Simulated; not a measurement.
# PtCoF6, r2SCAN +U: a self-consistent calculation at fixed positions

Program: an electronic-structure code (development build), plane waves with its own PAW datasets. The cell matches entry 1536613 of the Crystallography Open Database, at 0.988 times its volume per atom.

## Input

Lengths are in Å, energies in eV and positions fractional. Keys for the starting density, mixing and convergence are left out.

```yaml
crystal:
  lattice:
    - [2.48958726, 1.43736818, 4.58415669]
    - [-2.48958726, 1.43736818, 4.58415669]
    - [0.0, -2.87472641, 4.58415669]
  atoms:
    - { symbol: Pt, position: [0.0, 0.0, 0.0] }
    - { symbol: Co, position: [0.5, 0.5, 0.5] }
    - { symbol: F, position: [0.236, 0.64, 0.875] }
    - { symbol: F, position: [0.875, 0.236, 0.64] }
    - { symbol: F, position: [0.64, 0.875, 0.236] }
    - { symbol: F, position: [0.764, 0.36, 0.125] }
    - { symbol: F, position: [0.125, 0.764, 0.36] }
    - { symbol: F, position: [0.36, 0.125, 0.764] }
kpoints:
  mp_grid: { grid: [5, 5, 5], shift: [0.5, 0.5, 0.5] }
magnetization:
  spin_polarized: true
scf:
  occupations: { method: fermi_dirac }
hamiltonian:
  pseudopotentials: { kind: paw }
  xc: r2scan
  hubbard:
    projectors: all-electron-ortho-atomic
    sites: [{ species: Co, l: d, u_eff: 2.51 }]
basis:
  ecutwfc: 500
```

## Result

- Free energy: -22523.3359 eV per cell, -2815.4170 eV per atom (its zero depends on the PAW datasets)
- Energy extrapolated to zero smearing: -22523.3359 eV per cell
- Valence electrons: 77
- k-points at the start of the run: 23
- Spin: collinear
- Total spin moment of the cell: about 3.0 μB

Electrons near each atom are the smooth valence density's integral over a sphere (radii in Å: Pt 1.40, Co 1.39, F 0.96). The spheres may overlap, only waves up to 11 Å⁻¹ are summed, and the values aren't ionic charges. The spin moments are the program's own, from other spheres that don't overlap.

| Atom | Electrons | Spin moment, μB |
|---|---|---|
| Pt 1 | 18.11 | 0.03 |
| Co 2 | 16.66 | 2.61 |
| F 3 | 6.81 | 0.03 |
| F 4 | 6.81 | 0.03 |
| F 5 | 6.81 | 0.03 |
| F 6 | 6.81 | 0.03 |
| F 7 | 6.81 | 0.03 |
| F 8 | 6.81 | 0.03 |

Eigenvalues of the Hubbard occupation matrices (spin up; spin down):

- Co 2 3d: 0.98 0.98 1.00 1.00 1.00; 0.04 0.09 0.09 0.99 0.99

Long-wave Fourier components of the smooth valence density, as its integral over the cell times exp(-iG·r), in electrons:

| h k l | d, Å | Re | Im |
|---|---|---|---|
| 1 1 1 | 4.584 | -0.31 | 0.00 |
| 0 1 0 | 4.115 | 1.12 | 0.00 |
| 1 0 0 | 4.115 | 1.12 | 0.00 |
| 0 0 1 | 4.115 | 1.12 | 0.00 |
| 1 1 0 | 3.653 | 31.3 | 0.00 |
| 0 1 1 | 3.653 | 31.3 | 0.00 |
| 1 0 1 | 3.653 | 31.3 | 0.00 |
| 1 2 1 | 2.688 | 16.3 | 0.00 |
| 2 1 1 | 2.688 | 16.3 | 0.00 |
| 1 1 2 | 2.688 | 16.3 | 0.00 |
| 0 1 -1 | 2.490 | 6.63 | 0.00 |
| 1 0 -1 | 2.490 | 6.63 | 0.00 |
| 1 -1 0 | 2.490 | 6.63 | 0.00 |
| 2 2 1 | 2.319 | -4.09 | 0.00 |

This state isn't known to be the ground state.
